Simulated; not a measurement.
# Cu2Ca3Na2P4, r2SCAN: a self-consistent calculation at fixed positions

Program: an electronic-structure code (development build), plane waves with its own PAW datasets. The cell is disordered. It was generated, and needn't be a real material.

## Input

Lengths are in Å, energies in eV and positions fractional. Keys for the starting density, mixing and convergence are left out.

```yaml
crystal:
  lattice:
    - [7.882883, 0.317461, 0.512201]
    - [-0.722376, 5.328864, 0.676663]
    - [-0.126026, 0.194058, 5.812552]
  atoms:
    - { symbol: Cu, position: [0.903146, 0.62921, 0.611711] }
    - { symbol: Cu, position: [0.969771, 0.895044, 0.000701] }
    - { symbol: Ca, position: [0.400369, 0.078014, 0.846393] }
    - { symbol: Na, position: [0.85727, 0.365448, 0.085385] }
    - { symbol: Na, position: [0.231333, 0.571648, 0.137002] }
    - { symbol: P, position: [0.377164, 0.548319, 0.569108] }
    - { symbol: P, position: [0.543871, 0.437613, 0.259717] }
    - { symbol: Ca, position: [0.774208, 0.11338, 0.608877] }
    - { symbol: Ca, position: [0.168691, 0.021663, 0.408666] }
    - { symbol: P, position: [0.12142, 0.349828, 0.770509] }
    - { symbol: P, position: [0.622693, 0.650016, 0.848092] }
kpoints:
  mp_grid: { grid: [3, 4, 3], shift: [0.0, 0.5, 0.0] }
magnetization:
  spin_polarized: false
scf:
  occupations: { method: fermi_dirac, width: 0.0887 }
  lower_state_search: "off"
hamiltonian:
  pseudopotentials: { kind: paw }
  xc: r2scan
basis:
  ecutwfc: 500
```

## Result

- Free energy: -24741.7493 eV per cell, -2249.2499 eV per atom (its zero depends on the PAW datasets)
- Energy extrapolated to zero smearing: -24741.6983 eV per cell
- Valence electrons: 106
- k-points at the start of the run: 18
- Spin: not polarised

Electrons near each atom are the smooth valence density's integral over a sphere (radii in Å: Cu 1.40, Ca 1.40, Na 1.40, P 1.39). The spheres may overlap, only waves up to 11 Å⁻¹ are summed, and the values aren't ionic charges.

| Atom | Electrons |
|---|---|
| Cu 1 | 18.38 |
| Cu 2 | 18.24 |
| Ca 3 | 8.47 |
| Na 4 | 8.43 |
| Na 5 | 8.44 |
| P 6 | 4.50 |
| P 7 | 4.37 |
| Ca 8 | 8.45 |
| Ca 9 | 8.43 |
| P 10 | 4.53 |
| P 11 | 4.38 |

Long-wave Fourier components of the smooth valence density, as its integral over the cell times exp(-iG·r), in electrons:

| h k l | d, Å | Re | Im |
|---|---|---|---|
| 1 0 0 | 7.863 | 30.4 | 6.12 |
| 0 0 1 | 5.732 | 6.85 | 13.1 |
| 0 1 0 | 5.326 | -1.10 | 10.6 |
| 1 0 1 | 4.768 | -6.52 | -1.38 |
| 1 -1 0 | 4.615 | 6.14 | -19.9 |
| 1 0 -1 | 4.507 | 15.7 | -5.94 |
| 0 1 1 | 4.269 | 4.14 | 4.39 |
| 1 1 0 | 4.229 | 1.62 | 10.8 |
| 2 0 0 | 3.932 | 6.75 | 24.9 |
| 1 -1 -1 | 3.801 | -1.91 | 4.54 |
| 1 1 1 | 3.704 | 9.34 | -13.9 |
| 0 1 -1 | 3.616 | 11.7 | -2.40 |
| 1 -1 1 | 3.419 | 12.9 | 3.43 |
| 2 0 1 | 3.336 | -1.18 | 9.28 |

This state isn't known to be the ground state.
